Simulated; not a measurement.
# Se4Cl4Hg6, PBE: a self-consistent calculation at fixed positions

Program: an electronic-structure code (development build), plane waves with its own PAW datasets. The cell is strained, with displaced atoms. It was generated, and needn't be a real material.

## Input

Lengths are in Å, energies in eV and positions fractional. Keys for the starting density, mixing and convergence are left out.

```yaml
crystal:
  lattice:
    - [-4.633647, 4.42057, 4.498366]
    - [4.573289, -4.5599, 4.577338]
    - [4.796488, 4.722741, -4.637696]
  atoms:
    - { symbol: Se, position: [0.572556, 0.557208, 0.553061] }
    - { symbol: Se, position: [0.486997, 0.990039, 0.955632] }
    - { symbol: Se, position: [0.949362, 0.504994, 0.003916] }
    - { symbol: Se, position: [0.024889, 0.970164, 0.502011] }
    - { symbol: Cl, position: [0.003479, 0.015005, 0.986059] }
    - { symbol: Cl, position: [0.52044, 0.063996, 0.466415] }
    - { symbol: Cl, position: [0.491412, 0.55329, 0.028573] }
    - { symbol: Cl, position: [0.967088, 0.461959, 0.497619] }
    - { symbol: Hg, position: [0.255407, 0.576624, 0.324301] }
    - { symbol: Hg, position: [0.782876, 0.951553, 0.201937] }
    - { symbol: Hg, position: [0.305892, 0.263543, 0.553514] }
    - { symbol: Hg, position: [0.182443, 0.737027, 0.956863] }
    - { symbol: Hg, position: [0.558863, 0.280649, 0.259282] }
    - { symbol: Hg, position: [0.951904, 0.185952, 0.723255] }
kpoints:
  mp_grid: { grid: [3, 3, 3], shift: [0.0, 0.5, 0.5] }
magnetization:
  spin_polarized: false
scf:
  occupations: { method: fermi_dirac }
  lower_state_search: "off"
hamiltonian:
  pseudopotentials: { kind: paw }
  xc: pbe
basis:
  ecutwfc: 420
```

## Result

- Free energy: -109079.9629 eV per cell, -7791.4259 eV per atom (its zero depends on the PAW datasets)
- Energy extrapolated to zero smearing: -109079.9628 eV per cell
- Valence electrons: 212
- k-points at the start of the run: 14
- Spin: not polarised

Electrons near each atom are the smooth valence density's integral over a sphere (radii in Å: Se 1.40, Cl 1.28, Hg 1.40). The spheres may overlap, only waves up to 11 Å⁻¹ are summed, and the values aren't ionic charges.

| Atom | Electrons |
|---|---|
| Se 1 | 14.92 |
| Se 2 | 14.99 |
| Se 3 | 15.02 |
| Se 4 | 15.20 |
| Cl 5 | 6.15 |
| Cl 6 | 6.19 |
| Cl 7 | 6.17 |
| Cl 8 | 6.18 |
| Hg 9 | 18.48 |
| Hg 10 | 18.56 |
| Hg 11 | 18.63 |
| Hg 12 | 18.64 |
| Hg 13 | 18.57 |
| Hg 14 | 18.50 |

Long-wave Fourier components of the smooth valence density, as its integral over the cell times exp(-iG·r), in electrons:

| h k l | d, Å | Re | Im |
|---|---|---|---|
| 0 0 1 | 6.657 | -6.03 | -16.0 |
| 1 0 -1 | 6.556 | -0.15 | -15.6 |
| 0 1 -1 | 6.537 | -0.10 | 26.7 |
| 0 1 0 | 6.476 | 2.41 | -13.5 |
| 1 -1 0 | 6.428 | -0.21 | 10.9 |
| 1 0 0 | 6.342 | 5.08 | -12.5 |
| 1 -1 -1 | 4.682 | -52.0 | -6.92 |
| 1 -1 1 | 4.568 | -55.5 | 5.15 |
| 1 1 -1 | 4.536 | -59.4 | 6.04 |
| 1 0 -2 | 3.869 | -18.1 | -26.6 |
| 0 1 -2 | 3.832 | 11.2 | 28.1 |
| 1 1 -2 | 3.803 | -8.59 | -29.1 |
| 0 1 1 | 3.795 | 16.4 | 34.3 |
| 1 -2 0 | 3.747 | 22.6 | 26.2 |

This state isn't known to be the ground state.
